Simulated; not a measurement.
# PbTiO3Bi2IC4Lu, a composed functional: a self-consistent calculation at fixed positions

Program: an electronic-structure code (development build), plane waves with its own PAW datasets. The cell is a stack of two films. It was generated, and needn't be a real material.

## Input

Lengths are in Å, energies in eV and positions fractional. Keys for the starting density, mixing and convergence are left out.

```yaml
crystal:
  lattice:
    - [3.986662, 0.025841, 0.078365]
    - [-0.025841, -3.858427, 0.070449]
    - [0.277064, -0.249077, 14.208411]
  atoms:
    - { symbol: Pb, position: [0.615264, 0.120624, 0.07399] }
    - { symbol: Ti, position: [0.111202, 0.620677, 0.221785] }
    - { symbol: O, position: [0.577236, 0.613325, 0.224841] }
    - { symbol: O, position: [0.116298, 0.098493, 0.220147] }
    - { symbol: O, position: [0.111126, 0.60632, 0.070506] }
    - { symbol: Bi, position: [0.384445, 0.299096, 0.406564] }
    - { symbol: Bi, position: [0.35938, 0.311945, 0.75072] }
    - { symbol: I, position: [0.897071, 0.800765, 0.902481] }
    - { symbol: C, position: [0.881678, 0.309297, 0.478086] }
    - { symbol: C, position: [0.37776, 0.795189, 0.477121] }
    - { symbol: C, position: [0.873569, 0.307382, 0.667261] }
    - { symbol: C, position: [0.363805, 0.795227, 0.662267] }
    - { symbol: Lu, position: [0.875023, 0.793954, 0.569228] }
kpoints:
  mp_grid: { grid: [5, 5, 2], shift: [0.5, 0.5, 0.0] }
magnetization:
  spin_polarized: false
scf:
  occupations: { method: methfessel_paxton, width: 0.0115 }
  lower_state_search: "off"
hamiltonian:
  pseudopotentials: { kind: paw }
  xc: { exchange: r2scan, correlation: pbesol }
basis:
  ecutwfc: 500
```

## Result

- Free energy: -64297.4939 eV per cell, -4945.9611 eV per atom (its zero depends on the PAW datasets)
- Energy extrapolated to zero smearing: -64297.4939 eV per cell
- Valence electrons: 132
- k-points at the start of the run: 26
- Spin: not polarised

Electrons near each atom are the smooth valence density's integral over a sphere (radii in Å: Pb 1.40, Ti 1.40, O 0.95, Bi 1.40, I 1.40, C 1.06, Lu 1.40). The spheres may overlap, only waves up to 11 Å⁻¹ are summed, and the values aren't ionic charges.

| Atom | Electrons |
|---|---|
| Pb 1 | 11.75 |
| Ti 2 | 11.59 |
| O 3 | 5.71 |
| O 4 | 5.75 |
| O 5 | 5.55 |
| Bi 6 | 13.09 |
| Bi 7 | 12.89 |
| I 8 | 15.14 |
| C 9 | 3.68 |
| C 10 | 3.72 |
| C 11 | 3.54 |
| C 12 | 3.57 |
| Lu 13 | 23.28 |

Long-wave Fourier components of the smooth valence density, as its integral over the cell times exp(-iG·r), in electrons:

| h k l | d, Å | Re | Im |
|---|---|---|---|
| 0 0 1 | 14.193 | -10.8 | 0.15 |
| 0 0 2 | 7.097 | 5.66 | -17.3 |
| 0 0 3 | 4.731 | -13.7 | 10.8 |
| 1 0 0 | 3.984 | 12.9 | 3.20 |
| 1 0 1 | 3.876 | -11.1 | 5.55 |
| 0 1 0 | 3.856 | -1.09 | 15.1 |
| 1 0 -1 | 3.797 | 10.9 | -5.07 |
| 0 1 1 | 3.756 | -3.66 | 4.69 |
| 0 1 -1 | 3.688 | 8.30 | -8.44 |
| 0 0 4 | 3.548 | 2.66 | 1.15 |
| 1 0 2 | 3.534 | 17.4 | 14.7 |
| 0 1 2 | 3.441 | 24.2 | 10.1 |
| 1 0 -2 | 3.417 | -0.53 | 29.9 |
| 0 1 -2 | 3.338 | 1.73 | 16.2 |

This state isn't known to be the ground state.
